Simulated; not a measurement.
# AlTiCu2, PBE: a self-consistent calculation at fixed positions

Program: an electronic-structure code (development build), plane waves with its own PAW datasets. The cell is strained, with displaced atoms. It was generated, and needn't be a real material.

## Input

Lengths are in Å, energies in eV and positions fractional. Keys for the starting density, mixing and convergence are left out.

```yaml
crystal:
  lattice:
    - [-0.041638, 3.100511, 3.122086]
    - [3.037577, 0.026424, 3.054024]
    - [3.044223, 3.039095, 0.019778]
  atoms:
    - { symbol: Al, position: [0.021107, 0.911768, 0.081121] }
    - { symbol: Ti, position: [0.491724, 0.507383, 0.481951] }
    - { symbol: Cu, position: [0.356365, 0.154994, 0.298327] }
    - { symbol: Cu, position: [0.756397, 0.75589, 0.788392] }
kpoints:
  mp_grid: { grid: [5, 5, 5], shift: [0.5, 0.0, 0.0] }
magnetization:
  spin_polarized: false
scf:
  occupations: { method: fermi_dirac }
  lower_state_search: "off"
hamiltonian:
  pseudopotentials: { kind: paw }
  xc: pbe
basis:
  ecutwfc: 420
```

## Result

- Free energy: -16287.8395 eV per cell, -4071.9599 eV per atom (its zero depends on the PAW datasets)
- Energy extrapolated to zero smearing: -16287.8083 eV per cell
- Valence electrons: 53
- k-points at the start of the run: 63
- Spin: not polarised

Electrons near each atom are the smooth valence density's integral over a sphere (radii in Å: Al 1.40, Ti 1.40, Cu 1.40). The spheres may overlap, only waves up to 11 Å⁻¹ are summed, and the values aren't ionic charges.

| Atom | Electrons |
|---|---|
| Al 1 | 2.30 |
| Ti 2 | 11.02 |
| Cu 3 | 18.84 |
| Cu 4 | 18.76 |

Long-wave Fourier components of the smooth valence density, as the integral over the cell of the density times exp(-iG·r), in electrons:

| h k l | d, Å | Re | Im |
|---|---|---|---|
| 1 0 0 | 3.605 | -16.4 | 2.79 |
| 1 1 1 | 3.541 | -6.41 | -1.40 |
| 0 0 1 | 3.510 | -8.26 | -1.16 |
| 0 1 0 | 3.501 | 1.92 | 3.59 |
| 1 1 0 | 3.077 | -21.4 | 2.49 |
| 0 1 1 | 3.061 | -20.2 | 0.31 |
| 1 0 1 | 3.055 | -14.7 | 17.2 |
| 2 1 1 | 2.200 | 22.7 | -13.8 |
| 1 0 -1 | 2.187 | 28.4 | -2.25 |
| 1 -1 0 | 2.175 | 20.8 | -11.0 |
| 1 2 1 | 2.154 | 28.0 | -1.17 |
| 1 1 2 | 2.151 | 24.4 | -12.6 |
| 0 1 -1 | 2.138 | 24.1 | 10.9 |
| 2 1 0 | 1.878 | 1.33 | -3.03 |

This state isn't known to be the ground state.
